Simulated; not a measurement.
# O3Cu2Sr, r2SCAN +U: a self-consistent calculation at fixed positions

Program: an electronic-structure code (development build), plane waves with its own PAW datasets. The cell is strained, with displaced atoms. It was generated, and needn't be a real material.

## Input

Lengths are in Å, energies in eV and positions fractional. Keys for the starting density, mixing and convergence are left out.

```yaml
crystal:
  lattice:
    - [3.866475, -0.105456, -0.058437]
    - [2.088323, -6.05567, -0.022198]
    - [0.051916, 0.004241, -3.485134]
  atoms:
    - { symbol: O, position: [0.495704, 0.980236, 0.011941] }
    - { symbol: Cu, position: [0.308963, 0.330747, 0.023599] }
    - { symbol: Cu, position: [0.653255, 0.675231, 0.991291] }
    - { symbol: O, position: [0.172306, 0.650363, 0.014822] }
    - { symbol: O, position: [0.848346, 0.328395, 0.984663] }
    - { symbol: Sr, position: [0.011977, 0.986079, 0.528814] }
kpoints:
  mp_grid: { grid: [5, 3, 5], shift: [0.5, 0.0, 0.5] }
magnetization:
  spin_polarized: true
scf:
  occupations: { method: fermi_dirac, width: 0.0858 }
hamiltonian:
  pseudopotentials: { kind: paw }
  xc: r2scan
  hubbard:
    projectors: all-electron-ortho-atomic
    sites: [{ species: Cu, l: d, u_eff: 1.08 }]
basis:
  ecutwfc: 500
```

## Result

- Free energy: -18523.6261 eV per cell, -3087.2710 eV per atom (its zero depends on the PAW datasets)
- Energy extrapolated to zero smearing: -18523.6093 eV per cell
- Valence electrons: 66
- k-points at the start of the run: 38
- Spin: collinear
- Total spin moment of the cell: about -0.8 μB

Electrons near each atom are the smooth valence density's integral over a sphere (radii in Å: O 0.95, Cu 1.40, Sr 1.40). The spheres may overlap, only waves up to 11 Å⁻¹ are summed, and the values aren't ionic charges. The spin moments are the program's own, from other spheres that don't overlap.

| Atom | Electrons | Spin moment, μB |
|---|---|---|
| O 1 | 5.72 | -0.03 |
| Cu 2 | 19.06 | -0.50 |
| Cu 3 | 19.18 | -0.03 |
| O 4 | 5.69 | -0.10 |
| O 5 | 5.69 | -0.11 |
| Sr 6 | 8.10 | 0.00 |

Long-wave Fourier components of the smooth valence density, as its integral over the cell times exp(-iG·r), in electrons:

| h k l | d, Å | Re | Im |
|---|---|---|---|
| 0 1 0 | 5.997 | -8.95 | 1.30 |
| 1 1 0 | 3.734 | -12.1 | -2.47 |
| 1 0 0 | 3.620 | -8.58 | -2.61 |
| 0 0 1 | 3.484 | 39.8 | -0.79 |
| 0 1 -1 | 3.017 | -16.4 | -0.99 |
| 0 1 1 | 3.008 | -20.1 | 1.45 |
| 0 2 0 | 2.998 | -11.0 | 2.03 |
| 1 2 0 | 2.854 | 19.4 | 0.91 |
| 1 -1 0 | 2.706 | 18.8 | 4.67 |
| 1 1 1 | 2.584 | -16.3 | -0.34 |
| 1 0 1 | 2.548 | -19.0 | -0.15 |
| 1 1 -1 | 2.512 | -21.4 | -4.07 |
| 1 0 -1 | 2.474 | -12.6 | -2.71 |
| 0 2 -1 | 2.277 | -18.0 | -0.43 |

This state isn't known to be the ground state.
